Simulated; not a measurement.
# As2YbMg2, BLYP: a self-consistent calculation at fixed positions

Program: an electronic-structure code (development build), plane waves with its own PAW datasets. The cell is a known structure type with other elements put in, at an estimated volume. It was generated, and needn't be a real material.

## Input

Lengths are in Å, energies in eV and positions fractional. Keys for the starting density, mixing and convergence are left out.

```yaml
crystal:
  lattice:
    - [4.43992972, 0.0, 0.0]
    - [-2.21996536, 3.84509387, 0.0]
    - [0.0, 0.0, 7.19937063]
  atoms:
    - { symbol: As, position: [0.6667, 0.3333, 0.24529] }
    - { symbol: As, position: [0.3333, 0.6667, 0.75471] }
    - { symbol: Yb, position: [0.0, 0.0, 0.0] }
    - { symbol: Mg, position: [0.6667, 0.3333, 0.6317] }
    - { symbol: Mg, position: [0.3333, 0.6667, 0.3683] }
kpoints:
  mp_grid: { grid: [5, 5, 3], shift: [0.0, 0.0, 0.5] }
magnetization:
  spin_polarized: false
scf:
  occupations: { method: fermi_dirac }
  lower_state_search: "off"
hamiltonian:
  pseudopotentials: { kind: paw }
  xc: blyp
basis:
  ecutwfc: 420
```

## Result

- Free energy: -27410.3985 eV per cell, -5482.0797 eV per atom (its zero depends on the PAW datasets)
- Energy extrapolated to zero smearing: -27410.3667 eV per cell
- Valence electrons: 74
- k-points at the start of the run: 24
- Spin: not polarised

Electrons near each atom are the smooth valence density's integral over a sphere (radii in Å: As 1.40, Yb 1.40, Mg 1.40). The spheres may overlap, only waves up to 11 Å⁻¹ are summed, and the values aren't ionic charges.

| Atom | Electrons |
|---|---|
| As 1 | 14.22 |
| As 2 | 14.22 |
| Yb 3 | 22.03 |
| Mg 4 | 8.94 |
| Mg 5 | 8.94 |

Long-wave Fourier components of the smooth valence density, as its integral over the cell times exp(-iG·r), in electrons:

| h k l | d, Å | Re | Im |
|---|---|---|---|
| 0 0 1 | 7.199 | 10.5 | 0.00 |
| 0 1 0 | 3.845 | -0.92 | 0.00 |
| 1 0 0 | 3.845 | -0.92 | 0.00 |
| 1 -1 0 | 3.845 | -0.94 | 0.00 |
| 0 0 2 | 3.600 | -5.84 | 0.00 |
| 0 1 1 | 3.392 | 12.8 | 0.00 |
| 0 1 -1 | 3.392 | 31.9 | 0.00 |
| 1 0 1 | 3.392 | 31.9 | 0.00 |
| 1 0 -1 | 3.392 | 12.8 | 0.00 |
| 1 -1 1 | 3.392 | 12.8 | 0.00 |
| 1 -1 -1 | 3.392 | 31.9 | 0.00 |
| 0 1 2 | 2.628 | 12.5 | 0.00 |
| 0 1 -2 | 2.628 | 37.3 | 0.00 |
| 1 0 2 | 2.628 | 37.3 | 0.00 |

This state isn't known to be the ground state.
